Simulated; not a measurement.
# La4Pb2Zn10, PBE: a self-consistent calculation at fixed positions

Program: an electronic-structure code (development build), plane waves with its own PAW datasets. The cell is strained, with displaced atoms. It was generated, and needn't be a real material.

## Input

Lengths are in Å, energies in eV and positions fractional. Keys for the starting density, mixing and convergence are left out.

```yaml
crystal:
  lattice:
    - [4.452412, 0.047047, 0.022803]
    - [2.139254, -8.262249, 0.018238]
    - [-0.045916, 0.007449, -9.104815]
  atoms:
    - { symbol: La, position: [0.796387, 0.412462, 0.751866] }
    - { symbol: La, position: [0.192712, 0.584749, 0.247381] }
    - { symbol: La, position: [0.002929, 0.997414, 0.996362] }
    - { symbol: La, position: [0.992991, 0.997504, 0.502236] }
    - { symbol: Pb, position: [0.441137, 0.11515, 0.750159] }
    - { symbol: Pb, position: [0.546962, 0.887282, 0.25692] }
    - { symbol: Zn, position: [0.191656, 0.634526, 0.893115] }
    - { symbol: Zn, position: [0.80533, 0.372079, 0.400074] }
    - { symbol: Zn, position: [0.815287, 0.372389, 0.111255] }
    - { symbol: Zn, position: [0.174196, 0.633379, 0.607081] }
    - { symbol: Zn, position: [0.346968, 0.312412, 0.982995] }
    - { symbol: Zn, position: [0.661098, 0.67875, 0.48977] }
    - { symbol: Zn, position: [0.644519, 0.69013, 0.015462] }
    - { symbol: Zn, position: [0.347813, 0.311675, 0.514421] }
    - { symbol: Zn, position: [0.595487, 0.789711, 0.754048] }
    - { symbol: Zn, position: [0.387659, 0.2093, 0.243043] }
kpoints:
  mp_grid: { grid: [4, 2, 2], shift: [0.0, 0.0, 0.5] }
magnetization:
  spin_polarized: false
scf:
  occupations: { method: fermi_dirac }
  lower_state_search: "off"
hamiltonian:
  pseudopotentials: { kind: paw }
  xc: pbe
basis:
  ecutwfc: 420
```

## Result

- Free energy: -82009.6426 eV per cell, -5125.6027 eV per atom (its zero depends on the PAW datasets)
- Energy extrapolated to zero smearing: -82009.5259 eV per cell
- Valence electrons: 192
- k-points at the start of the run: 8
- Spin: not polarised

Electrons near each atom are the smooth valence density's integral over a sphere (radii in Å: La 1.40, Pb 1.40, Zn 1.40). The spheres may overlap, only waves up to 11 Å⁻¹ are summed, and the values aren't ionic charges.

| Atom | Electrons |
|---|---|
| La 1 | 8.33 |
| La 2 | 8.31 |
| La 3 | 8.18 |
| La 4 | 8.20 |
| Pb 5 | 12.33 |
| Pb 6 | 12.30 |
| Zn 7 | 11.41 |
| Zn 8 | 11.39 |
| Zn 9 | 11.38 |
| Zn 10 | 11.39 |
| Zn 11 | 11.43 |
| Zn 12 | 11.44 |
| Zn 13 | 11.43 |
| Zn 14 | 11.43 |
| Zn 15 | 11.29 |
| Zn 16 | 11.27 |

Long-wave Fourier components of the smooth valence density, as its integral over the cell times exp(-iG·r), in electrons:

| h k l | d, Å | Re | Im |
|---|---|---|---|
| 0 0 1 | 9.104 | -0.03 | 0.95 |
| 0 1 0 | 8.284 | -21.1 | 0.42 |
| 0 1 -1 | 6.133 | 13.6 | -0.15 |
| 0 1 1 | 6.122 | -12.3 | 0.58 |
| 0 0 2 | 4.552 | 8.13 | -0.07 |
| 1 0 0 | 4.322 | -25.2 | -0.90 |
| 1 1 0 | 4.277 | -23.5 | -1.16 |
| 0 2 0 | 4.142 | -26.4 | -0.09 |
| 0 1 -2 | 3.993 | -17.2 | -0.84 |
| 0 1 2 | 3.986 | -19.3 | 1.24 |
| 1 0 -1 | 3.919 | -9.49 | -1.93 |
| 1 0 1 | 3.890 | 6.92 | -2.42 |
| 1 1 -1 | 3.886 | 8.87 | -1.36 |
| 1 1 1 | 3.856 | -8.21 | 0.54 |

This state isn't known to be the ground state.
